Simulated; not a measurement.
# Cu2FeSnS4, PBE +U: a self-consistent calculation at fixed positions

Program: an electronic-structure code (development build), plane waves with its own PAW datasets. The cell is a slab in vacuum. It was generated, and needn't be a real material.

## Input

Lengths are in Å, energies in eV and positions fractional. Keys for the starting density, mixing and convergence are left out.

```yaml
crystal:
  lattice:
    - [6.690601, 0.0, 0.0]
    - [2.261713, -5.010429, 0.0]
    - [0.0, 0.0, 20.92306039]
  atoms:
    - { symbol: Cu, position: [0.720699, 0.146246, 0.4781275] }
    - { symbol: Cu, position: [0.882722, 0.570029, 0.59374968] }
    - { symbol: Fe, position: [0.289845, 0.881162, 0.54484451] }
    - { symbol: Sn, position: [0.087113, 0.445745, 0.43273732] }
    - { symbol: S, position: [0.381495, 0.520403, 0.47079283] }
    - { symbol: S, position: [0.73287, 0.878886, 0.40625032] }
    - { symbol: S, position: [0.548486, 0.978015, 0.58846372] }
    - { symbol: S, position: [0.968602, 0.27025, 0.51919154] }
kpoints:
  mp_grid: { grid: [3, 4, 1], shift: [0.5, 0.5, 0.0] }
magnetization:
  spin_polarized: false
scf:
  occupations: { method: fermi_dirac }
  lower_state_search: "off"
hamiltonian:
  pseudopotentials: { kind: paw }
  xc: pbe
  hubbard:
    projectors: all-electron-ortho-atomic
    sites:
      - { species: Cu, l: d, u_eff: 2.4 }
      - { species: Fe, l: d, u_eff: 2.42 }
efield:
  axis: 3
  dipole_correction: true
basis:
  ecutwfc: 420
```

## Result

- Free energy: -27357.6655 eV per cell, -3419.7082 eV per atom (its zero depends on the PAW datasets)
- Energy extrapolated to zero smearing: -27357.5720 eV per cell
- Valence electrons: 92
- k-points at the start of the run: 6
- Spin: not polarised

Electrons near each atom are the smooth valence density's integral over a sphere (radii in Å: Cu 1.40, Fe 1.40, Sn 1.40, S 1.32). The spheres may overlap, only waves up to 11 Å⁻¹ are summed, and the values aren't ionic charges.

| Atom | Electrons |
|---|---|
| Cu 1 | 18.81 |
| Cu 2 | 18.33 |
| Fe 3 | 15.38 |
| Sn 4 | 12.31 |
| S 5 | 5.37 |
| S 6 | 5.26 |
| S 7 | 5.19 |
| S 8 | 5.58 |

Eigenvalues of the Hubbard occupation matrices (for one spin):

- Cu 1 3d: 0.93 0.97 0.98 0.99 0.99
- Cu 2 3d: 0.97 0.98 0.99 0.99 1.00
- Fe 3 3d: 0.26 0.30 0.89 0.95 0.97

Long-wave Fourier components of the smooth valence density, as the integral over the cell of the density times exp(-iG·r), in electrons:

| h k l | d, Å | Re | Im |
|---|---|---|---|
| 0 0 1 | 20.923 | -83.7 | 6.09 |
| 0 0 2 | 10.461 | 62.0 | -9.59 |
| 0 0 3 | 6.974 | -34.1 | 8.93 |
| 1 0 0 | 6.098 | 12.0 | 13.1 |
| 1 0 1 | 5.854 | -11.4 | -9.40 |
| 1 0 -1 | 5.854 | -8.40 | -12.5 |
| 1 0 2 | 5.268 | 5.77 | 3.36 |
| 1 0 -2 | 5.268 | 2.89 | 7.89 |
| 0 0 4 | 5.231 | 8.66 | -4.16 |
| 1 1 0 | 5.013 | -13.0 | -0.53 |
| 0 1 0 | 5.010 | -2.43 | -0.61 |
| 1 1 1 | 4.875 | 19.3 | -5.28 |
| 1 1 -1 | 4.875 | -2.59 | 5.58 |
| 0 1 1 | 4.873 | -7.25 | 0.73 |

This state isn't known to be the ground state. Spin polarisation was switched off, and a magnetic state may lie much lower.
